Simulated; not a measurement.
# Ag3CdMgBiF8Cr2, a composed functional: a self-consistent calculation at fixed positions

Program: an electronic-structure code (development build), plane waves with its own PAW datasets. The cell is a stack of two films. It was generated, and needn't be a real material.

## Input

Lengths are in Å, energies in eV and positions fractional. Keys for the starting density, mixing and convergence are left out.

```yaml
crystal:
  lattice:
    - [4.962455, -0.000108, -0.001052]
    - [2.481384, -7.195373, 0.002839]
    - [-0.001545, -0.003408, 7.291812]
  atoms:
    - { symbol: Ag, position: [0.061095, 0.976223, 0.171705] }
    - { symbol: Ag, position: [0.454235, 0.217278, 0.013055] }
    - { symbol: Cd, position: [0.235486, 0.559773, 0.120356] }
    - { symbol: Mg, position: [0.859599, 0.313108, 0.231838] }
    - { symbol: Bi, position: [0.443954, 0.377992, 0.371097] }
    - { symbol: F, position: [0.295156, 0.035542, 0.820677] }
    - { symbol: F, position: [0.743486, 0.276184, 0.838739] }
    - { symbol: F, position: [0.974763, 0.151724, 0.464708] }
    - { symbol: F, position: [0.175263, 0.402604, 0.655335] }
    - { symbol: Cr, position: [0.00097, 0.239659, 0.712217] }
    - { symbol: F, position: [0.853408, 0.822484, 0.730743] }
    - { symbol: F, position: [0.60551, 0.612217, 0.558687] }
    - { symbol: F, position: [0.553218, 0.983736, 0.445667] }
    - { symbol: F, position: [0.109748, 0.687627, 0.390175] }
    - { symbol: Ag, position: [0.319691, 0.661006, 0.854342] }
    - { symbol: Cr, position: [0.743831, 0.80181, 0.529088] }
kpoints:
  mp_grid: { grid: [4, 3, 3], shift: [0.0, 0.0, 0.0] }
magnetization:
  spin_polarized: false
scf:
  occupations: { method: fermi_dirac }
  lower_state_search: "off"
hamiltonian:
  pseudopotentials: { kind: paw }
  xc:
    exchange: { pbe: { weight: 1.0, kappa: 1.016, mu: 0.1311 } }
    correlation: lda
basis:
  ecutwfc: 420
```

## Result

- Free energy: -58433.3380 eV per cell, -3652.0836 eV per atom (its zero depends on the PAW datasets)
- Energy extrapolated to zero smearing: -58433.1006 eV per cell
- Valence electrons: 186
- k-points at the start of the run: 19
- Spin: not polarised

Electrons near each atom are the smooth valence density's integral over a sphere (radii in Å: Ag 1.40, Cd 1.40, Mg 1.40, Bi 1.40, F 0.96, Cr 1.40). The spheres may overlap, only waves up to 11 Å⁻¹ are summed, and the values aren't ionic charges.

| Atom | Electrons |
|---|---|
| Ag 1 | 17.97 |
| Ag 2 | 18.18 |
| Cd 3 | 19.49 |
| Mg 4 | 9.56 |
| Bi 5 | 13.27 |
| F 6 | 6.69 |
| F 7 | 6.99 |
| F 8 | 6.74 |
| F 9 | 6.76 |
| Cr 10 | 15.60 |
| F 11 | 6.85 |
| F 12 | 6.74 |
| F 13 | 6.94 |
| F 14 | 6.73 |
| Ag 15 | 18.24 |
| Cr 16 | 16.53 |

Long-wave Fourier components of the smooth valence density, as its integral over the cell times exp(-iG·r), in electrons:

| h k l | d, Å | Re | Im |
|---|---|---|---|
| 0 0 1 | 7.292 | 3.98 | -1.28 |
| 0 1 0 | 7.195 | -7.80 | -11.3 |
| 0 1 1 | 5.124 | -7.72 | -11.2 |
| 0 1 -1 | 5.119 | 2.14 | -12.2 |
| 1 1 0 | 4.691 | 23.1 | 21.8 |
| 1 0 0 | 4.691 | 4.92 | -25.1 |
| 1 0 -1 | 3.947 | -1.41 | -29.6 |
| 1 1 -1 | 3.946 | 3.95 | 31.2 |
| 1 1 1 | 3.945 | 43.1 | -1.11 |
| 1 0 1 | 3.944 | -14.7 | -38.5 |
| 0 0 2 | 3.646 | -2.84 | -5.18 |
| 0 2 0 | 3.598 | -19.3 | -9.52 |
| 1 2 0 | 3.449 | -29.0 | -21.6 |
| 1 -1 0 | 3.449 | 8.93 | 18.8 |

This state isn't known to be the ground state.
